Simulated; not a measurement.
# Se4Ti4, PBE: a self-consistent calculation at fixed positions

Program: an electronic-structure code (development build), plane waves with its own PAW datasets. The cell is a crystal's, with a point defect. It was generated, and needn't be a real material.

## Input

Lengths are in Å, energies in eV and positions fractional. Keys for the starting density, mixing and convergence are left out.

```yaml
crystal:
  lattice:
    - [0.004179, 0.000348, 3.575597]
    - [4.823402, -4.821556, 1.792961]
    - [4.81616, 4.818493, -1.781699]
  atoms:
    - { symbol: Se, position: [0.297956, 0.756903, 0.349362] }
    - { symbol: Se, position: [0.055923, 0.662338, 0.76962] }
    - { symbol: Se, position: [0.724904, 0.248002, 0.673728] }
    - { symbol: Se, position: [0.939597, 0.336446, 0.206744] }
    - { symbol: Ti, position: [0.397505, 0.928478, 0.675123] }
    - { symbol: Ti, position: [0.31725, 0.296008, 0.959763] }
    - { symbol: Ti, position: [0.597799, 0.055249, 0.311654] }
    - { symbol: Ti, position: [0.717706, 0.661105, 0.049305] }
kpoints:
  mp_grid: { grid: [5, 3, 3], shift: [0.5, 0.0, 0.0] }
magnetization:
  spin_polarized: false
scf:
  occupations: { method: fermi_dirac }
  lower_state_search: "off"
hamiltonian:
  pseudopotentials: { kind: paw }
  xc: pbe
basis:
  ecutwfc: 420
```

## Result

- Free energy: -31881.9757 eV per cell, -3985.2470 eV per atom (its zero depends on the PAW datasets)
- Energy extrapolated to zero smearing: -31881.8456 eV per cell
- Valence electrons: 112
- k-points at the start of the run: 23
- Spin: not polarised

Electrons near each atom are the smooth valence density's integral over a sphere (radii in Å: Se 1.40, Ti 1.40). The spheres may overlap, only waves up to 11 Å⁻¹ are summed, and the values aren't ionic charges.

| Atom | Electrons |
|---|---|
| Se 1 | 15.09 |
| Se 2 | 15.13 |
| Se 3 | 15.05 |
| Se 4 | 15.30 |
| Ti 5 | 10.79 |
| Ti 6 | 10.98 |
| Ti 7 | 10.74 |
| Ti 8 | 10.86 |

Long-wave Fourier components of the smooth valence density, as its integral over the cell times exp(-iG·r), in electrons:

| h k l | d, Å | Re | Im |
|---|---|---|---|
| 0 1 0 | 6.819 | -3.49 | -0.25 |
| 0 0 1 | 6.814 | 2.04 | 0.59 |
| 0 1 -1 | 4.820 | -16.3 | -4.78 |
| 0 1 1 | 4.820 | -19.5 | -5.58 |
| 0 2 0 | 3.409 | -33.1 | -0.96 |
| 0 0 2 | 3.407 | -28.6 | -3.37 |
| 1 1 0 | 3.355 | -1.70 | -2.84 |
| 1 0 0 | 3.353 | -1.13 | 1.01 |
| 1 1 -1 | 3.352 | -2.37 | -1.78 |
| 1 0 -1 | 3.350 | 6.29 | 1.00 |
| 0 2 -1 | 3.049 | -11.4 | 0.35 |
| 0 2 1 | 3.049 | 3.96 | -4.91 |
| 0 1 -2 | 3.048 | 11.8 | -2.02 |
| 0 1 2 | 3.048 | -18.9 | 3.27 |

This state isn't known to be the ground state.
